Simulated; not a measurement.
# ErSiPd, PBE: a self-consistent calculation at fixed positions

Program: an electronic-structure code (development build), plane waves with its own PAW datasets. The cell is a known structure type with other elements put in, at an estimated volume. It was generated, and needn't be a real material.

## Input

Lengths are in Å, energies in eV and positions fractional. Keys for the starting density, mixing and convergence are left out.

```yaml
crystal:
  lattice:
    - [4.09263018, 0.0, 0.0]
    - [-2.04631509, 3.54432504, 0.0]
    - [0.0, 0.0, 3.87507237]
  atoms:
    - { symbol: Er, position: [0.0, 0.0, 0.0], spin: 3, spin_axis: [1.0, 0.0, 0.0] }
    - { symbol: Si, position: [0.3333, 0.6667, 0.5] }
    - { symbol: Pd, position: [0.6667, 0.3333, 0.5], spin: 1, spin_axis: [1.0, 0.0, 0.0] }
kpoints:
  mp_grid: { grid: [5, 5, 5], shift: [0.0, 0.0, 0.5] }
magnetization:
  noncollinear: true
  spin_orbit: false
  spin_spiral: { q: [0.0, 0.0, 0.0] }
scf:
  occupations: { method: fermi_dirac }
hamiltonian:
  pseudopotentials: { kind: paw }
  xc: pbe
basis:
  ecutwfc: 420
```

## Result

- Free energy: -19698.3517 eV per cell, -6566.1172 eV per atom (its zero depends on the PAW datasets)
- Energy extrapolated to zero smearing: -19698.2677 eV per cell
- Valence electrons: 44
- k-points at the start of the run: 27
- Spin: spinor wavefunctions

Electrons near each atom are the smooth valence density's integral over a sphere (radii in Å: Er 1.40, Si 1.40, Pd 1.40). The spheres may overlap, only waves up to 11 Å⁻¹ are summed, and the values aren't ionic charges. The spin moments are the program's own, under a smooth weight round each atom that overlaps its neighbours', so an atom can show some of a neighbour's spin and they needn't add up to the total. Each is in the spiral's frame at its atom.

| Atom | Electrons | Spin moment (x, y, z), μB |
|---|---|---|
| Er 1 | 19.94 | 2.50, 0.00, 0.00 |
| Si 2 | 3.71 | 0.00, 0.00, 0.00 |
| Pd 3 | 17.65 | 0.01, 0.00, 0.00 |

Long-wave Fourier components of the smooth valence density, as the integral over the cell of the density times exp(-iG·r), in electrons:

| h k l | d, Å | Re | Im |
|---|---|---|---|
| 0 0 1 | 3.875 | 1.01 | 0.00 |
| 1 0 0 | 3.544 | 8.62 | 9.91 |
| 0 1 0 | 3.544 | 8.62 | -9.91 |
| 1 -1 0 | 3.544 | 8.61 | -9.91 |
| 0 1 1 | 2.615 | 18.6 | 8.34 |
| 0 1 -1 | 2.615 | 18.6 | 8.34 |
| 1 0 1 | 2.615 | 18.6 | -8.34 |
| 1 0 -1 | 2.615 | 18.6 | -8.34 |
| 1 -1 1 | 2.615 | 18.6 | 8.34 |
| 1 -1 -1 | 2.615 | 18.6 | 8.34 |
| 1 1 0 | 2.046 | 18.1 | 0.00 |
| 1 -2 0 | 2.046 | 18.1 | 0.00 |
| 2 -1 0 | 2.046 | 18.1 | 0.00 |
| 0 0 2 | 1.938 | 16.8 | 0.00 |

A later search on this cell and these settings reached a state 28 meV per atom lower, so the state above isn't the ground state. An open f shell has many self-consistent states, and a run often ends in a higher one.
